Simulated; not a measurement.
# SbKS2, PBE: a self-consistent calculation at fixed positions

Program: an electronic-structure code (development build), plane waves with its own PAW datasets. The cell is a slab in vacuum. It was generated, and needn't be a real material.

## Input

Lengths are in Å, energies in eV and positions fractional. Keys for the starting density, mixing and convergence are left out.

```yaml
crystal:
  lattice:
    - [4.027478, 0.0, 0.0]
    - [2.252821, -3.721946, 0.0]
    - [0.0, 0.0, 21.27171272]
  atoms:
    - { symbol: Sb, position: [0.146556, 0.234729, 0.62901743] }
    - { symbol: K, position: [0.872138, 0.964694, 0.45954136] }
    - { symbol: S, position: [0.206132, 0.213633, 0.37098257] }
    - { symbol: S, position: [0.504234, 0.629634, 0.57033121] }
kpoints:
  mp_grid: { grid: [5, 5, 1], shift: [0.0, 0.0, 0.0] }
magnetization:
  spin_polarized: false
scf:
  occupations: { method: fermi_dirac }
hamiltonian:
  pseudopotentials: { kind: paw }
  xc: pbe
basis:
  ecutwfc: 420
efield:
  axis: 3
  dipole_correction: true
  amplitude: 0.033
```

## Result

- Free energy: -9825.5309 eV per cell, -2456.3827 eV per atom (its zero depends on the PAW datasets)
- Energy extrapolated to zero smearing: -9825.4254 eV per cell
- Valence electrons: 36
- k-points at the start of the run: 13
- Spin: not polarised

Electrons near each atom are the smooth valence density's integral over a sphere (radii in Å: Sb 1.40, K 1.40, S 1.32). The spheres may overlap, only waves up to 11 Å⁻¹ are summed, and the values aren't ionic charges.

| Atom | Electrons |
|---|---|
| Sb 1 | 12.91 |
| K 2 | 7.88 |
| S 3 | 4.92 |
| S 4 | 5.23 |

Long-wave Fourier components of the smooth valence density, as its integral over the cell times exp(-iG·r), in electrons:

| h k l | d, Å | Re | Im |
|---|---|---|---|
| 0 0 1 | 21.272 | -28.1 | 6.67 |
| 0 0 2 | 10.636 | 9.84 | -8.74 |
| 0 0 3 | 7.091 | 7.17 | 4.90 |
| 0 0 4 | 5.318 | -13.9 | 2.32 |
| 0 0 5 | 4.254 | 9.75 | -8.63 |
| 0 1 0 | 3.722 | 5.19 | -9.82 |
| 0 1 1 | 3.666 | -0.43 | 3.48 |
| 0 1 -1 | 3.666 | -8.87 | 8.10 |
| 1 1 0 | 3.635 | -5.11 | -6.03 |
| 1 1 1 | 3.583 | 8.26 | 0.24 |
| 1 1 -1 | 3.583 | -3.87 | 6.26 |
| 0 0 6 | 3.545 | -0.80 | 10.8 |
| 0 1 2 | 3.513 | -2.07 | 7.54 |
| 0 1 -2 | 3.513 | 8.84 | -0.98 |

This state isn't known to be the ground state.
